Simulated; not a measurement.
# Al4Ca2, PBE: a self-consistent calculation at fixed positions

Program: an electronic-structure code (development build), plane waves with its own PAW datasets. The cell is a crystal's, with a point defect. It was generated, and needn't be a real material.

## Input

Lengths are in Å, energies in eV and positions fractional. Keys for the starting density, mixing and convergence are left out.

```yaml
crystal:
  lattice:
    - [0.064373, 3.960484, 4.050829]
    - [4.045544, -0.030663, 4.145865]
    - [4.034017, 4.043994, -0.019137]
  atoms:
    - { symbol: Al, position: [0.135037, 0.170248, 0.061539] }
    - { symbol: Ca, position: [0.846236, 0.904983, 0.85108] }
    - { symbol: Al, position: [0.465512, 0.511529, 0.514164] }
    - { symbol: Ca, position: [0.934621, 0.526938, 0.513882] }
    - { symbol: Al, position: [0.494859, 0.53059, 0.002237] }
    - { symbol: Al, position: [0.554641, 0.990346, 0.433321] }
kpoints:
  mp_grid: { grid: [4, 4, 4], shift: [0.5, 0.5, 0.5] }
magnetization:
  spin_polarized: false
scf:
  occupations: { method: fermi_dirac }
  lower_state_search: "off"
hamiltonian:
  pseudopotentials: { kind: paw }
  xc: pbe
basis:
  ecutwfc: 420
```

## Result

- Free energy: -5782.0043 eV per cell, -963.6674 eV per atom (its zero depends on the PAW datasets)
- Energy extrapolated to zero smearing: -5781.9287 eV per cell
- Valence electrons: 32
- k-points at the start of the run: 32
- Spin: not polarised

Electrons near each atom are the smooth valence density's integral over a sphere (radii in Å: Al 1.40, Ca 1.40). The spheres may overlap, only waves up to 11 Å⁻¹ are summed, and the values aren't ionic charges.

| Atom | Electrons |
|---|---|
| Al 1 | 1.74 |
| Ca 2 | 8.50 |
| Al 3 | 2.02 |
| Ca 4 | 8.86 |
| Al 5 | 2.01 |
| Al 6 | 2.06 |

Long-wave Fourier components of the smooth valence density, as the integral over the cell of the density times exp(-iG·r), in electrons:

| h k l | d, Å | Re | Im |
|---|---|---|---|
| 0 1 0 | 4.720 | -2.13 | 4.70 |
| 0 0 1 | 4.704 | -3.13 | 5.60 |
| 1 1 1 | 4.675 | 2.00 | 4.33 |
| 1 0 0 | 4.576 | 7.60 | 8.22 |
| 1 1 0 | 4.106 | -5.97 | 4.46 |
| 1 0 1 | 4.016 | -7.25 | 3.36 |
| 0 1 1 | 4.007 | 6.09 | 3.31 |
| 0 1 -1 | 2.913 | 10.6 | -2.29 |
| 1 2 1 | 2.895 | -10.8 | 0.69 |
| 1 1 2 | 2.856 | -10.3 | -2.37 |
| 1 0 -1 | 2.841 | 1.25 | -2.66 |
| 2 1 1 | 2.831 | -1.35 | 1.36 |
| 1 -1 0 | 2.817 | 1.25 | -0.52 |
| 1 2 0 | 2.495 | 1.81 | 4.35 |

This state isn't known to be the ground state.
